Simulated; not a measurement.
# TlAlF4, revPBE: a self-consistent calculation at fixed positions

Program: an electronic-structure code (development build), plane waves with its own PAW datasets. The cell is a known structure type with other elements put in, at an estimated volume, with no exact symmetry. It was generated, and needn't be a real material.

## Input

Lengths are in Å, energies in eV and positions fractional. Keys for the starting density, mixing and convergence are left out.

```yaml
crystal:
  lattice:
    - [3.44429688, -0.00433036, 0.00698652]
    - [-0.00433036, 3.46047415, 0.01813923]
    - [0.01232851, 0.03200745, 6.12841711]
  atoms:
    - { symbol: Tl, position: [0.004961, 0.939999, 0.941064] }
    - { symbol: Al, position: [0.54587, 0.504986, 0.52124] }
    - { symbol: F, position: [0.475004, 0.034408, 0.52198] }
    - { symbol: F, position: [0.955064, 0.513568, 0.511376] }
    - { symbol: F, position: [0.461597, 0.499825, 0.201227] }
    - { symbol: F, position: [0.448691, 0.499129, 0.772182] }
kpoints:
  mp_grid: { grid: [5, 5, 3], shift: [0.5, 0.0, 0.5] }
magnetization:
  spin_polarized: false
scf:
  occupations: { method: methfessel_paxton, width: 0.0408 }
  lower_state_search: "off"
hamiltonian:
  pseudopotentials: { kind: paw }
  xc: revpbe
basis:
  ecutwfc: 420
```

## Result

- Free energy: -15236.3231 eV per cell, -2539.3872 eV per atom (its zero depends on the PAW datasets)
- Energy extrapolated to zero smearing: -15236.3231 eV per cell
- Valence electrons: 44
- k-points at the start of the run: 38
- Spin: not polarised

Electrons near each atom are the smooth valence density's integral over a sphere (radii in Å: Tl 1.40, Al 1.40, F 0.96). The spheres may overlap, only waves up to 11 Å⁻¹ are summed, and the values aren't ionic charges.

| Atom | Electrons |
|---|---|
| Tl 1 | 11.21 |
| Al 2 | 7.84 |
| F 3 | 6.90 |
| F 4 | 6.97 |
| F 5 | 6.72 |
| F 6 | 6.90 |

Long-wave Fourier components of the smooth valence density, as its integral over the cell times exp(-iG·r), in electrons:

| h k l | d, Å | Re | Im |
|---|---|---|---|
| 0 0 1 | 6.128 | -1.96 | 5.73 |
| 0 1 0 | 3.460 | -5.24 | 2.07 |
| 1 0 0 | 3.444 | -4.23 | -2.50 |
| 0 0 2 | 3.064 | 6.59 | 0.62 |
| 0 1 1 | 3.027 | 3.47 | 5.54 |
| 1 0 1 | 3.008 | 5.16 | 0.35 |
| 0 1 -1 | 3.000 | 4.96 | 0.62 |
| 1 0 -1 | 2.997 | 4.11 | -3.69 |
| 1 -1 0 | 2.444 | 5.33 | -3.11 |
| 1 1 0 | 2.438 | 4.84 | 3.78 |
| 0 1 2 | 2.306 | 9.92 | 4.78 |
| 1 0 2 | 2.294 | 11.4 | 8.27 |
| 1 0 -2 | 2.285 | 11.6 | -2.45 |
| 0 1 -2 | 2.282 | 12.7 | -3.21 |

This state isn't known to be the ground state.
